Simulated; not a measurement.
# F4Co2, HSE06: a self-consistent calculation at fixed positions

Program: an electronic-structure code (development build), plane waves with its own PAW datasets. The cell is a crystal's, with a point defect. It was generated, and needn't be a real material.

## Input

Lengths are in Å, energies in eV and positions fractional. Keys for the starting density, mixing and convergence are left out.

```yaml
crystal:
  lattice:
    - [4.622405, 0.012402, -0.021398]
    - [0.012402, 4.613108, -0.00621]
    - [-0.014191, -0.004118, 3.071004]
  atoms:
    - { symbol: F, position: [0.313378, 0.290008, 0.987252] }
    - { symbol: Co, position: [0.194334, 0.811006, 0.490091], spin: 3.0 }
    - { symbol: F, position: [0.700044, 0.718301, 0.013952] }
    - { symbol: F, position: [0.83184, 0.20259, 0.488299] }
    - { symbol: Co, position: [0.99642, 0.014549, 0.030295], spin: -3.0 }
    - { symbol: F, position: [0.494973, 0.498546, 0.508328] }
kpoints:
  mp_grid: { grid: [4, 4, 6], shift: [0, 0, 0] }
magnetization:
  spin_polarized: true
scf:
  occupations: { method: fermi_dirac, width: 0.0115 }
hamiltonian:
  pseudopotentials: { kind: paw }
  xc: hse06
basis:
  ecutwfc: 420
```

## Result

- Free energy: -13472.4770 eV per cell, -2245.4128 eV per atom (its zero depends on the PAW datasets)
- Energy extrapolated to zero smearing: -13472.4770 eV per cell
- Valence electrons: 62
- k-points at the start of the run: 52
- Spin: collinear
- Total spin moment of the cell: about 6.0 μB

Electrons near each atom are the smooth valence density's integral over a sphere (radii in Å: F 0.96, Co 1.39). The spheres may overlap, only waves up to 11 Å⁻¹ are summed, and the values aren't ionic charges. The spin moments are the program's own, from other spheres that don't overlap.

| Atom | Electrons | Spin moment, μB |
|---|---|---|
| F 1 | 6.66 | 0.24 |
| Co 2 | 16.75 | 2.30 |
| F 3 | 6.68 | 0.16 |
| F 4 | 6.78 | 0.10 |
| Co 5 | 17.83 | 2.34 |
| F 6 | 6.50 | 0.67 |

Long-wave Fourier components of the smooth valence density, as the integral over the cell of the density times exp(-iG·r), in electrons:

| h k l | d, Å | Re | Im |
|---|---|---|---|
| 1 0 0 | 4.622 | 12.0 | -7.78 |
| 0 1 0 | 4.613 | 12.8 | 6.12 |
| 1 1 0 | 3.274 | 27.7 | -1.70 |
| 1 -1 0 | 3.256 | 16.3 | -3.32 |
| 0 0 1 | 3.071 | -0.07 | -3.34 |
| 1 0 -1 | 2.569 | 5.85 | 9.72 |
| 0 1 -1 | 2.559 | 7.15 | -3.87 |
| 0 1 1 | 2.553 | 9.00 | -9.41 |
| 1 0 1 | 2.547 | 6.63 | 4.02 |
| 2 0 0 | 2.311 | -2.34 | -1.92 |
| 0 2 0 | 2.307 | -4.74 | 3.69 |
| 1 1 -1 | 2.249 | -16.0 | 3.62 |
| 1 -1 -1 | 2.239 | 25.2 | 5.56 |
| 1 1 1 | 2.230 | -16.9 | -1.76 |

This state isn't known to be the ground state. A hybrid can settle in a wrong state on a partly filled d or f shell, so these values are doubtful.
